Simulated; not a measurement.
# Nd3In3Ni3, r2SCAN: a self-consistent calculation at fixed positions

Program: an electronic-structure code (development build), plane waves with its own PAW datasets. The cell is a known structure type with other elements put in, at an estimated volume. It was generated, and needn't be a real material.

## Input

Lengths are in Å, energies in eV and positions fractional. Keys for the starting density, mixing and convergence are left out.

```yaml
crystal:
  lattice:
    - [3.72222305, 6.44707751, 0.0]
    - [-3.72222305, 6.44707751, 0.0]
    - [0.0, 0.0, 4.59887367]
  atoms:
    - { symbol: Nd, position: [0.56823, 0.43177, 0.0] }
    - { symbol: Nd, position: [0.43177, 0.0, 0.0] }
    - { symbol: Nd, position: [0.0, 0.56823, 0.0] }
    - { symbol: In, position: [0.0, 0.0, 0.0] }
    - { symbol: Ni, position: [0.2428, 0.7572, 0.5] }
    - { symbol: Ni, position: [0.7572, 0.0, 0.5] }
    - { symbol: Ni, position: [0.0, 0.2428, 0.5] }
    - { symbol: In, position: [0.3333, 0.3334, 0.5] }
    - { symbol: In, position: [0.6667, 0.6666, 0.5] }
kpoints:
  mp_grid: { grid: [3, 3, 4], shift: [0.0, 0.0, 0.5] }
magnetization:
  spin_polarized: false
scf:
  occupations: { method: fermi_dirac, width: 0.0522 }
  lower_state_search: standard
hamiltonian:
  pseudopotentials: { kind: paw }
  xc: r2scan
basis:
  ecutwfc: 500
```

## Result

- Free energy: -56399.1406 eV per cell, -6266.5712 eV per atom (its zero depends on the PAW datasets)
- Energy extrapolated to zero smearing: -56398.9023 eV per cell
- Valence electrons: 135
- k-points at the start of the run: 18 (the crystal's symmetry wasn't imposed)
- Spin: not polarised

Electrons near each atom are the smooth valence density's integral over a sphere (radii in Å: Nd 1.40, In 1.40, Ni 1.38). The spheres may overlap, only waves up to 11 Å⁻¹ are summed, and the values aren't ionic charges.

| Atom | Electrons |
|---|---|
| Nd 1 | 11.47 |
| Nd 2 | 11.47 |
| Nd 3 | 11.47 |
| In 4 | 11.46 |
| Ni 5 | 17.20 |
| Ni 6 | 17.20 |
| Ni 7 | 17.20 |
| In 8 | 11.62 |
| In 9 | 11.62 |

Long-wave Fourier components of the smooth valence density, as its integral over the cell times exp(-iG·r), in electrons:

| h k l | d, Å | Re | Im |
|---|---|---|---|
| 0 1 0 | 6.447 | 8.92 | 0.00 |
| 1 0 0 | 6.447 | 8.92 | 0.00 |
| 1 1 0 | 6.447 | 8.92 | 0.00 |
| 0 0 1 | 4.599 | -28.7 | -0.02 |
| 0 1 1 | 3.744 | -5.08 | 0.01 |
| 0 1 -1 | 3.744 | -5.08 | -0.01 |
| 1 0 1 | 3.744 | -5.09 | 0.01 |
| 1 0 -1 | 3.744 | -5.09 | -0.01 |
| 1 1 1 | 3.744 | -5.09 | 0.01 |
| 1 1 -1 | 3.744 | -5.09 | -0.01 |
| 1 -1 0 | 3.722 | 3.84 | 15.6 |
| 1 2 0 | 3.722 | 3.84 | 15.6 |
| 2 1 0 | 3.722 | 3.84 | -15.6 |
| 0 2 0 | 3.224 | 2.27 | 0.00 |

This state isn't known to be the ground state.
